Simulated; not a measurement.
# CeInPd2, r2SCAN: a self-consistent calculation at fixed positions

Program: an electronic-structure code (development build), plane waves with its own PAW datasets. The cell is a known structure type with other elements put in, at an estimated volume. It was generated, and needn't be a real material.

## Input

Lengths are in Å, energies in eV and positions fractional. Keys for the starting density, mixing and convergence are left out.

```yaml
crystal:
  lattice:
    - [0.0, 3.40821, 3.40821]
    - [3.40821, 0.0, 3.40821]
    - [3.40821, 3.40821, 0.0]
  atoms:
    - { symbol: Ce, position: [0.5, 0.5, 0.5] }
    - { symbol: In, position: [0.0, 0.0, 0.0] }
    - { symbol: Pd, position: [0.25, 0.25, 0.25] }
    - { symbol: Pd, position: [0.75, 0.75, 0.75] }
kpoints:
  mp_grid: { grid: [5, 5, 5], shift: [0.0, 0.0, 0.0] }
magnetization:
  spin_polarized: false
scf:
  occupations: { method: cold, width: 0.1998 }
  lower_state_search: "off"
hamiltonian:
  pseudopotentials: { kind: paw }
  xc: r2scan
basis:
  ecutwfc: 500
```

## Result

- Free energy: -26175.7869 eV per cell, -6543.9467 eV per atom (its zero depends on the PAW datasets)
- Energy extrapolated to zero smearing: -26175.7831 eV per cell
- Valence electrons: 61
- k-points at the start of the run: 10
- Spin: not polarised

Electrons near each atom are the smooth valence density's integral over a sphere (radii in Å: Ce 1.40, In 1.40, Pd 1.40). The spheres may overlap, only waves up to 11 Å⁻¹ are summed, and the values aren't ionic charges.

| Atom | Electrons |
|---|---|
| Ce 1 | 9.40 |
| In 2 | 11.55 |
| Pd 3 | 17.37 |
| Pd 4 | 17.37 |

Long-wave Fourier components of the smooth valence density, as the integral over the cell of the density times exp(-iG·r), in electrons:

| h k l | d, Å | Re | Im |
|---|---|---|---|
| 0 0 1 | 3.936 | 2.65 | 0.00 |
| 0 1 0 | 3.936 | 2.65 | 0.00 |
| 1 0 0 | 3.936 | 2.65 | 0.00 |
| 1 1 1 | 3.936 | 2.65 | 0.00 |
| 0 1 1 | 3.408 | -11.7 | 0.00 |
| 1 0 1 | 3.408 | -11.7 | 0.00 |
| 1 1 0 | 3.408 | -11.7 | 0.00 |
| 0 1 -1 | 2.410 | 27.7 | 0.00 |
| 1 0 -1 | 2.410 | 27.7 | 0.00 |
| 1 1 2 | 2.410 | 27.7 | 0.00 |
| 1 2 1 | 2.410 | 27.7 | 0.00 |
| 1 -1 0 | 2.410 | 27.7 | 0.00 |
| 2 1 1 | 2.410 | 27.7 | 0.00 |
| 0 1 2 | 2.055 | 3.28 | 0.00 |

This state isn't known to be the ground state. Spin polarisation was switched off, and a magnetic state may lie much lower.
